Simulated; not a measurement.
# Eu4Cu4, r2SCAN: a self-consistent calculation at fixed positions

Program: an electronic-structure code (development build), plane waves with its own PAW datasets. The cell is a known structure type with other elements put in, at an estimated volume. It was generated, and needn't be a real material.

## Input

Lengths are in Å, energies in eV and positions fractional. Keys for the starting density, mixing and convergence are left out.

```yaml
crystal:
  lattice:
    - [7.60788778, 0.0, 0.0]
    - [0.0, 4.38442322, 0.0]
    - [0.0, 0.0, 5.86326223]
  atoms:
    - { symbol: Eu, position: [0.1798, 0.25, 0.1325] }
    - { symbol: Eu, position: [0.3202, 0.75, 0.6325] }
    - { symbol: Eu, position: [0.6798, 0.25, 0.3675] }
    - { symbol: Eu, position: [0.8202, 0.75, 0.8675] }
    - { symbol: Cu, position: [0.0357, 0.25, 0.6233] }
    - { symbol: Cu, position: [0.4643, 0.75, 0.1233] }
    - { symbol: Cu, position: [0.5357, 0.25, 0.8767] }
    - { symbol: Cu, position: [0.9643, 0.75, 0.3767] }
kpoints:
  mp_grid: { grid: [3, 4, 3], shift: [0.5, 0.5, 0.5] }
magnetization:
  spin_polarized: true
scf:
  occupations: { method: fermi_dirac }
hamiltonian:
  pseudopotentials: { kind: paw }
  xc: r2scan
basis:
  ecutwfc: 500
```

## Result

- Free energy: -61646.7351 eV per cell, -7705.8419 eV per atom (its zero depends on the PAW datasets)
- Energy extrapolated to zero smearing: -61646.5997 eV per cell
- Valence electrons: 144
- k-points at the start of the run: 8
- Spin: collinear
- Total spin moment of the cell: about 29.4 μB

Electrons near each atom are the smooth valence density's integral over a sphere (radii in Å: Eu 1.40, Cu 1.40). The spheres may overlap, only waves up to 11 Å⁻¹ are summed, and the values aren't ionic charges. The spin moments are the program's own, from other spheres that don't overlap.

| Atom | Electrons | Spin moment, μB |
|---|---|---|
| Eu 1 | 14.84 | 6.85 |
| Eu 2 | 14.84 | 6.85 |
| Eu 3 | 14.84 | 6.85 |
| Eu 4 | 14.84 | 6.85 |
| Cu 5 | 18.48 | 0.01 |
| Cu 6 | 18.48 | 0.01 |
| Cu 7 | 18.48 | 0.01 |
| Cu 8 | 18.48 | 0.01 |

Long-wave Fourier components of the smooth valence density, as its integral over the cell times exp(-iG·r), in electrons:

| h k l | d, Å | Re | Im |
|---|---|---|---|
| 1 0 1 | 4.644 | -32.2 | 0.00 |
| 1 0 -1 | 4.644 | -32.2 | 0.00 |
| 2 0 0 | 3.804 | 28.2 | 0.00 |
| 0 1 1 | 3.511 | 11.1 | 0.00 |
| 0 1 -1 | 3.511 | -11.1 | 0.00 |
| 2 0 1 | 3.191 | -5.14 | 0.00 |
| 2 0 -1 | 3.191 | 5.14 | 0.00 |
| 1 1 1 | 3.188 | -15.4 | 0.00 |
| 1 1 -1 | 3.188 | -15.4 | 0.00 |
| 1 -1 1 | 3.188 | 15.4 | 0.00 |
| 1 -1 -1 | 3.188 | 15.4 | 0.00 |
| 0 0 2 | 2.932 | -2.53 | 0.00 |
| 2 1 0 | 2.873 | -53.7 | 0.00 |
| 2 -1 0 | 2.873 | 53.7 | 0.00 |

This state isn't known to be the ground state.
